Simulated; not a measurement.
# Cu2CaS2, a composed functional: a self-consistent calculation at fixed positions

Program: an electronic-structure code (development build), plane waves with its own PAW datasets. The cell is strained, with displaced atoms. It was generated, and needn't be a real material.

## Input

Lengths are in Å, energies in eV and positions fractional. Keys for the starting density, mixing and convergence are left out.

```yaml
crystal:
  lattice:
    - [1.947862, 3.372992, 0.000478]
    - [-1.949009, 3.373654, -0.000984]
    - [0.002422, -0.000484, 6.445001]
  atoms:
    - { symbol: Cu, position: [0.364325, 0.322344, 0.356996] }
    - { symbol: Cu, position: [0.710419, 0.627093, 0.619692] }
    - { symbol: Ca, position: [0.988563, 0.99958, 0.986336] }
    - { symbol: S, position: [0.348093, 0.324144, 0.728057] }
    - { symbol: S, position: [0.675305, 0.641268, 0.260849] }
kpoints:
  mp_grid: { grid: [3, 3, 2], shift: [0, 0, 0] }
magnetization:
  spin_polarized: false
scf:
  occupations: { method: methfessel_paxton, width: 0.0461 }
hamiltonian:
  pseudopotentials: { kind: paw }
  xc:
    exchange: pbe
    correlation: pbe
    exx: { coeff: 0.41, omega: 0.156 }
basis:
  ecutwfc: 420
```

## Result

The hybrid ran on the mesh above. Its free energy and density were then corrected to a 5×5×3 mesh, by adding the change that a PBE run showed between the two meshes.

- Free energy: -16877.2418 eV per cell, -3375.4484 eV per atom (its zero depends on the PAW datasets)
- Valence electrons: 60
- k-points at the start of the run: 10
- Spin: not polarised

Electrons near each atom are the smooth valence density's integral over a sphere (radii in Å: Cu 1.40, Ca 1.40, S 1.32). The spheres may overlap, only waves up to 11 Å⁻¹ are summed, and the values aren't ionic charges.

| Atom | Electrons |
|---|---|
| Cu 1 | 18.81 |
| Cu 2 | 18.81 |
| Ca 3 | 8.43 |
| S 4 | 5.58 |
| S 5 | 5.59 |

Long-wave Fourier components of the smooth valence density, as its integral over the cell times exp(-iG·r), in electrons:

| h k l | d, Å | Re | Im |
|---|---|---|---|
| 0 0 1 | 6.445 | -16.7 | -1.08 |
| 0 1 0 | 3.375 | -14.8 | -3.17 |
| 1 0 0 | 3.374 | -11.1 | 4.01 |
| 1 1 0 | 3.373 | -10.7 | 1.43 |
| 0 0 2 | 3.223 | -2.45 | 0.26 |
| 0 1 -1 | 2.991 | 30.3 | 1.70 |
| 1 0 1 | 2.990 | 0.55 | 2.27 |
| 0 1 1 | 2.989 | 4.18 | -0.27 |
| 1 1 -1 | 2.989 | 0.53 | 1.45 |
| 1 1 1 | 2.989 | 29.1 | 0.49 |
| 1 0 -1 | 2.988 | 28.2 | -8.20 |
| 0 1 -2 | 2.332 | -13.4 | -0.90 |
| 1 0 2 | 2.331 | 28.9 | -1.05 |
| 1 1 -2 | 2.330 | 28.3 | -5.71 |

This state isn't known to be the ground state.
